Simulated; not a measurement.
# Si8Zr4, LDA: a self-consistent calculation at fixed positions

Program: an electronic-structure code (development build), plane waves with its own PAW datasets. The cell is a slab in vacuum. It was generated, and needn't be a real material.

## Input

Lengths are in Å, energies in eV and positions fractional. Keys for the starting density, mixing and convergence are left out.

```yaml
crystal:
  lattice:
    - [3.63552, 0.0, 0.0]
    - [0.213423, -3.622164, 0.0]
    - [0.0, 0.0, 23.733141]
  atoms:
    - { symbol: Si, position: [0.706618, 0.765619, 0.136046] }
    - { symbol: Si, position: [0.200687, 0.759366, 0.432122] }
    - { symbol: Si, position: [0.68629, 0.280071, 0.07401] }
    - { symbol: Si, position: [0.202708, 0.248348, 0.374765] }
    - { symbol: Zr, position: [0.193778, 0.745002, 0.044486] }
    - { symbol: Zr, position: [0.685597, 0.757614, 0.340434] }
    - { symbol: Zr, position: [0.184516, 0.269444, 0.172155] }
    - { symbol: Zr, position: [0.705256, 0.286752, 0.468917] }
    - { symbol: Si, position: [0.216399, 0.776892, 0.253587] }
    - { symbol: Si, position: [0.692551, 0.802814, 0.554564] }
    - { symbol: Si, position: [0.723777, 0.253022, 0.256838] }
    - { symbol: Si, position: [0.240977, 0.250273, 0.556371] }
kpoints:
  mp_grid: { grid: [5, 5, 1], shift: [0.0, 0.0, 0.0] }
magnetization:
  spin_polarized: false
scf:
  occupations: { method: fermi_dirac, width: 0.0164 }
  lower_state_search: "off"
hamiltonian:
  pseudopotentials: { kind: paw }
  xc: lda
basis:
  ecutwfc: 420
```

## Result

- Free energy: -21183.0117 eV per cell, -1765.2510 eV per atom (its zero depends on the PAW datasets)
- Energy extrapolated to zero smearing: -21183.0059 eV per cell
- Valence electrons: 80
- k-points at the start of the run: 13
- Spin: not polarised

Electrons near each atom are the smooth valence density's integral over a sphere (radii in Å: Si 1.40, Zr 1.40). The spheres may overlap, only waves up to 11 Å⁻¹ are summed, and the values aren't ionic charges.

| Atom | Electrons |
|---|---|
| Si 1 | 3.81 |
| Si 2 | 3.90 |
| Si 3 | 3.85 |
| Si 4 | 3.90 |
| Zr 5 | 10.20 |
| Zr 6 | 10.43 |
| Zr 7 | 10.43 |
| Zr 8 | 10.36 |
| Si 9 | 3.66 |
| Si 10 | 3.40 |
| Si 11 | 3.66 |
| Si 12 | 3.39 |

Long-wave Fourier components of the smooth valence density, as its integral over the cell times exp(-iG·r), in electrons:

| h k l | d, Å | Re | Im |
|---|---|---|---|
| 0 0 1 | 23.733 | -8.95 | -40.3 |
| 0 0 2 | 11.867 | 11.4 | -5.28 |
| 0 0 3 | 7.911 | -5.33 | -12.5 |
| 0 0 4 | 5.933 | 1.01 | -5.95 |
| 0 0 5 | 4.747 | -0.23 | -0.88 |
| 0 0 6 | 3.955 | 9.00 | -6.74 |
| 1 0 0 | 3.629 | -0.08 | 0.21 |
| 0 1 0 | 3.622 | -1.66 | -0.07 |
| 1 0 1 | 3.587 | 5.40 | -15.3 |
| 1 0 -1 | 3.587 | 6.57 | -14.0 |
| 0 1 1 | 3.581 | 0.39 | 6.48 |
| 0 1 -1 | 3.581 | -0.46 | 4.93 |
| 1 0 2 | 3.470 | -12.8 | -3.54 |
| 1 0 -2 | 3.470 | 11.4 | 6.15 |

This state isn't known to be the ground state.
